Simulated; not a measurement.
# CaMgC2O6, r2SCAN: a self-consistent calculation at fixed positions

Program: an electronic-structure code (development build), plane waves with its own PAW datasets. The cell is strained, with displaced atoms. It was generated, and needn't be a real material.

## Input

Lengths are in Å, energies in eV and positions fractional. Keys for the starting density, mixing and convergence are left out.

```yaml
crystal:
  lattice:
    - [4.799403, -0.067455, 0.099521]
    - [-2.458119, 4.233144, -0.062565]
    - [-2.308455, 1.417081, 5.349148]
  atoms:
    - { symbol: Ca, position: [0.990862, 0.001547, 0.992419] }
    - { symbol: Mg, position: [0.504386, 0.523997, 0.496033] }
    - { symbol: C, position: [0.261195, 0.769699, 0.72162] }
    - { symbol: C, position: [0.750347, 0.245146, 0.269454] }
    - { symbol: O, position: [0.493738, 0.718077, 0.736623] }
    - { symbol: O, position: [0.272378, 0.041216, 0.735386] }
    - { symbol: O, position: [0.941575, 0.500869, 0.722423] }
    - { symbol: O, position: [0.51942, 0.290342, 0.268821] }
    - { symbol: O, position: [0.726023, 0.962665, 0.269561] }
    - { symbol: O, position: [0.034302, 0.484273, 0.271214] }
kpoints:
  mp_grid: { grid: [5, 5, 4], shift: [0.5, 0.0, 0.0] }
magnetization:
  spin_polarized: false
scf:
  occupations: { method: fermi_dirac }
  lower_state_search: "off"
hamiltonian:
  pseudopotentials: { kind: paw }
  xc: r2scan
basis:
  ecutwfc: 500
```

## Result

- Free energy: -7669.7731 eV per cell, -766.9773 eV per atom (its zero depends on the PAW datasets)
- Energy extrapolated to zero smearing: -7669.7731 eV per cell
- Valence electrons: 64
- k-points at the start of the run: 51
- Spin: not polarised

Electrons near each atom are the smooth valence density's integral over a sphere (radii in Å: Ca 1.40, Mg 1.40, C 1.06, O 0.95). The spheres may overlap, only waves up to 11 Å⁻¹ are summed, and the values aren't ionic charges.

| Atom | Electrons |
|---|---|
| Ca 1 | 8.47 |
| Mg 2 | 9.53 |
| C 3 | 5.56 |
| C 4 | 6.13 |
| O 5 | 6.10 |
| O 6 | 5.94 |
| O 7 | 5.85 |
| O 8 | 6.09 |
| O 9 | 5.99 |
| O 10 | 6.06 |

Long-wave Fourier components of the smooth valence density, as the integral over the cell of the density times exp(-iG·r), in electrons:

| h k l | d, Å | Re | Im |
|---|---|---|---|
| 0 0 1 | 5.400 | -5.67 | 0.10 |
| 0 1 0 | 4.069 | -3.18 | 0.54 |
| 1 -1 -1 | 4.041 | -2.80 | -0.96 |
| 1 0 0 | 4.020 | -3.03 | 1.83 |
| 1 -1 0 | 3.799 | 2.34 | 1.04 |
| 0 1 1 | 3.719 | 2.34 | -0.20 |
| 1 0 -1 | 3.621 | 1.39 | -0.23 |
| 1 0 1 | 2.935 | 22.9 | -0.03 |
| 0 1 -1 | 2.922 | 23.6 | -1.85 |
| 1 -1 -2 | 2.865 | 22.6 | 0.09 |
| 0 0 2 | 2.700 | -16.0 | 0.87 |
| 1 -1 1 | 2.618 | 2.68 | 0.09 |
| 0 1 2 | 2.558 | 2.05 | 1.93 |
| 1 0 -2 | 2.506 | 1.99 | -0.03 |

This state isn't known to be the ground state.
